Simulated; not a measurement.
# O4Zr2, BLYP: a self-consistent calculation at fixed positions

Program: an electronic-structure code (development build), plane waves with its own PAW datasets. The cell matches entry 1525705 of the Crystallography Open Database, at 1.000 times its volume per atom.

## Input

Lengths are in Å, energies in eV and positions fractional. Keys for the starting density, mixing and convergence are left out.

```yaml
crystal:
  lattice:
    - [3.5781, 0.0, 0.0]
    - [0.0, 3.5781, 0.0]
    - [0.0, 0.0, 5.1623]
  atoms:
    - { symbol: O, position: [0.0, 0.5, 0.0484] }
    - { symbol: O, position: [0.0, 0.5, 0.5484] }
    - { symbol: O, position: [0.5, 0.0, 0.4516] }
    - { symbol: O, position: [0.5, 0.0, 0.9516] }
    - { symbol: Zr, position: [0.0, 0.0, 0.0] }
    - { symbol: Zr, position: [0.5, 0.5, 0.5] }
kpoints:
  mp_grid: { grid: [5, 5, 4], shift: [0.5, 0.5, 0.5] }
magnetization:
  spin_polarized: false
scf:
  occupations: { method: fermi_dirac }
  lower_state_search: "off"
hamiltonian:
  pseudopotentials: { kind: paw }
  xc: blyp
basis:
  ecutwfc: 420
```

## Result

- Free energy: -10671.1927 eV per cell, -1778.5321 eV per atom (its zero depends on the PAW datasets)
- Energy extrapolated to zero smearing: -10671.1927 eV per cell
- Valence electrons: 48
- k-points at the start of the run: 12
- Spin: not polarised

Electrons near each atom are the smooth valence density's integral over a sphere (radii in Å: O 0.95, Zr 1.40). The spheres may overlap, only waves up to 11 Å⁻¹ are summed, and the values aren't ionic charges.

| Atom | Electrons |
|---|---|
| O 1 | 6.05 |
| O 2 | 6.05 |
| O 3 | 6.05 |
| O 4 | 6.05 |
| Zr 5 | 12.01 |
| Zr 6 | 12.01 |

Long-wave Fourier components of the smooth valence density, as its integral over the cell times exp(-iG·r), in electrons:

| h k l | d, Å | Re | Im |
|---|---|---|---|
| 0 1 1 | 2.941 | 11.6 | 0.00 |
| 0 1 -1 | 2.941 | 11.6 | 0.00 |
| 1 0 1 | 2.941 | 11.6 | 0.00 |
| 1 0 -1 | 2.941 | 11.6 | 0.00 |
| 0 0 2 | 2.581 | 23.9 | 0.00 |
| 1 1 0 | 2.530 | -6.72 | 0.00 |
| 1 -1 0 | 2.530 | -6.72 | 0.00 |
| 0 1 2 | 2.093 | 0.00 | 7.62 |
| 0 1 -2 | 2.093 | 0.00 | -7.62 |
| 1 0 2 | 2.093 | 0.00 | -7.62 |
| 1 0 -2 | 2.093 | 0.00 | 7.62 |
| 1 1 2 | 1.807 | -3.53 | 0.00 |
| 1 1 -2 | 1.807 | -3.53 | 0.00 |
| 1 -1 2 | 1.807 | -3.53 | 0.00 |

This state isn't known to be the ground state.
